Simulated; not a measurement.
# S8Tl4Au2P2, r2SCAN: a self-consistent calculation at fixed positions

Program: an electronic-structure code (development build), plane waves with its own PAW datasets. The cell is strained, with displaced atoms. It was generated, and needn't be a real material.

## Input

Lengths are in Å, energies in eV and positions fractional. Keys for the starting density, mixing and convergence are left out.

```yaml
crystal:
  lattice:
    - [6.574567, 0.045999, -0.016786]
    - [0.047494, 6.680582, -0.035088]
    - [-0.650513, -0.052643, 9.175314]
  atoms:
    - { symbol: S, position: [0.863908, 0.502029, 0.219915] }
    - { symbol: S, position: [0.099526, 0.995904, 0.783942] }
    - { symbol: S, position: [0.116094, 0.49571, 0.781478] }
    - { symbol: S, position: [0.850129, 0.001084, 0.228575] }
    - { symbol: Tl, position: [0.407099, 0.272036, 0.14214] }
    - { symbol: Tl, position: [0.578345, 0.738121, 0.861898] }
    - { symbol: S, position: [0.308165, 0.262331, 0.494744] }
    - { symbol: S, position: [0.703581, 0.761212, 0.494086] }
    - { symbol: Au, position: [0.958873, 0.478706, 0.003436] }
    - { symbol: Au, position: [0.986896, 0.026777, 0.009952] }
    - { symbol: P, position: [0.311442, 0.245606, 0.74863] }
    - { symbol: P, position: [0.744909, 0.729525, 0.274249] }
    - { symbol: Tl, position: [0.804062, 0.260832, 0.542336] }
    - { symbol: Tl, position: [0.225429, 0.722412, 0.449814] }
    - { symbol: S, position: [0.577958, 0.237289, 0.845006] }
    - { symbol: S, position: [0.423122, 0.785042, 0.151673] }
kpoints:
  mp_grid: { grid: [3, 3, 2], shift: [0.0, 0.5, 0.0] }
magnetization:
  spin_polarized: false
scf:
  occupations: { method: fermi_dirac }
  lower_state_search: "off"
hamiltonian:
  pseudopotentials: { kind: paw }
  xc: r2scan
basis:
  ecutwfc: 500
```

## Result

- Free energy: -80930.1914 eV per cell, -5058.1370 eV per atom (its zero depends on the PAW datasets)
- Energy extrapolated to zero smearing: -80930.1907 eV per cell
- Valence electrons: 148
- k-points at the start of the run: 10
- Spin: not polarised

Electrons near each atom are the smooth valence density's integral over a sphere (radii in Å: S 1.32, Tl 1.40, Au 1.40, P 1.39). The spheres may overlap, only waves up to 11 Å⁻¹ are summed, and the values aren't ionic charges.

| Atom | Electrons |
|---|---|
| S 1 | 6.08 |
| S 2 | 5.42 |
| S 3 | 5.44 |
| S 4 | 5.63 |
| Tl 5 | 11.13 |
| Tl 6 | 11.14 |
| S 7 | 5.17 |
| S 8 | 5.37 |
| Au 9 | 18.07 |
| Au 10 | 18.01 |
| P 11 | 5.21 |
| P 12 | 5.83 |
| Tl 13 | 11.14 |
| Tl 14 | 11.14 |
| S 15 | 5.56 |
| S 16 | 5.22 |

Long-wave Fourier components of the smooth valence density, as the integral over the cell of the density times exp(-iG·r), in electrons:

| h k l | d, Å | Re | Im |
|---|---|---|---|
| 0 0 1 | 9.173 | 26.6 | -2.65 |
| 0 1 0 | 6.680 | -3.93 | -5.19 |
| 1 0 0 | 6.556 | 20.0 | 6.25 |
| 1 0 -1 | 5.529 | 14.0 | 5.47 |
| 0 1 -1 | 5.427 | -2.82 | -4.79 |
| 0 1 1 | 5.373 | 6.01 | -4.58 |
| 1 0 1 | 5.159 | 18.0 | 3.80 |
| 1 1 0 | 4.711 | -0.08 | -6.19 |
| 1 -1 0 | 4.648 | 1.16 | 4.61 |
| 0 0 2 | 4.587 | 26.8 | 0.36 |
| 1 1 -1 | 4.296 | -17.8 | -8.02 |
| 1 -1 -1 | 4.223 | 18.6 | 0.28 |
| 1 1 1 | 4.092 | -3.83 | -6.85 |
| 1 -1 1 | 4.074 | 7.25 | -1.04 |

This state isn't known to be the ground state.
